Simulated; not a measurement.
# PbTiO3, a composed functional: a self-consistent calculation at fixed positions

Program: an electronic-structure code (development build), plane waves with its own PAW datasets. The cell matches entry 2107521 of the Crystallography Open Database, at 0.987 times its volume per atom.

## Input

Lengths are in Å, energies in eV and positions fractional. Keys for the starting density, mixing and convergence are left out.

```yaml
crystal:
  lattice:
    - [3.88272118, 0.0, 0.0]
    - [0.0, 3.88272118, 0.0]
    - [0.0, 0.0, 4.13236167]
  atoms:
    - { symbol: Pb, position: [0.0, 0.0, 0.0], spin: 0.0 }
    - { symbol: Ti, position: [0.5, 0.5, 0.5382], spin: 1.0 }
    - { symbol: O, position: [0.5, 0.5, 0.113], spin: 0.0 }
    - { symbol: O, position: [0.5, 0.0, 0.615], spin: 0.0 }
    - { symbol: O, position: [0.0, 0.5, 0.615], spin: 0.0 }
kpoints:
  mp_grid: { grid: [3, 3, 3], shift: [0, 0, 0] }
magnetization:
  spin_polarized: true
scf:
  occupations: { method: fermi_dirac }
hamiltonian:
  pseudopotentials: { kind: paw }
  xc:
    exchange: hjs_pbesol
    correlation: pbesol
    exx: { coeff: 0.219, omega: 0.178 }
basis:
  ecutwfc: 420
```

## Result

The hybrid ran on the mesh above. Its free energy and density were then corrected to a 5×5×4 mesh, by adding the change that a PBEsol run showed between the two meshes.

- Free energy: -15963.7315 eV per cell, -3192.7463 eV per atom (its zero depends on the PAW datasets)
- Valence electrons: 44
- k-points at the start of the run: 6
- Spin: collinear, with every site's spin moment under 0.01 μB

Electrons near each atom are the smooth valence density's integral over a sphere (radii in Å: Pb 1.40, Ti 1.40, O 0.95). The spheres may overlap, only waves up to 11 Å⁻¹ are summed, and the values aren't ionic charges.

| Atom | Electrons |
|---|---|
| Pb 1 | 11.82 |
| Ti 2 | 12.08 |
| O 3 | 5.73 |
| O 4 | 5.74 |
| O 5 | 5.74 |

Long-wave Fourier components of the smooth valence density, as its integral over the cell times exp(-iG·r), in electrons:

| h k l | d, Å | Re | Im |
|---|---|---|---|
| 0 0 1 | 4.132 | -2.75 | 5.51 |
| 0 1 0 | 3.883 | -4.30 | 0.00 |
| 1 0 0 | 3.883 | -4.30 | 0.00 |
| 0 1 1 | 2.830 | 10.3 | 1.21 |
| 0 1 -1 | 2.830 | 10.3 | -1.21 |
| 1 0 1 | 2.830 | 10.3 | 1.21 |
| 1 0 -1 | 2.830 | 10.3 | -1.21 |
| 1 1 0 | 2.745 | 9.12 | 0.00 |
| 1 -1 0 | 2.745 | 9.12 | 0.00 |
| 1 1 1 | 2.287 | 8.05 | -5.83 |
| 1 1 -1 | 2.287 | 8.05 | 5.83 |
| 1 -1 1 | 2.287 | 8.05 | -5.83 |
| 1 -1 -1 | 2.287 | 8.05 | 5.83 |
| 0 0 2 | 2.066 | 10.2 | -11.7 |

This state isn't known to be the ground state.
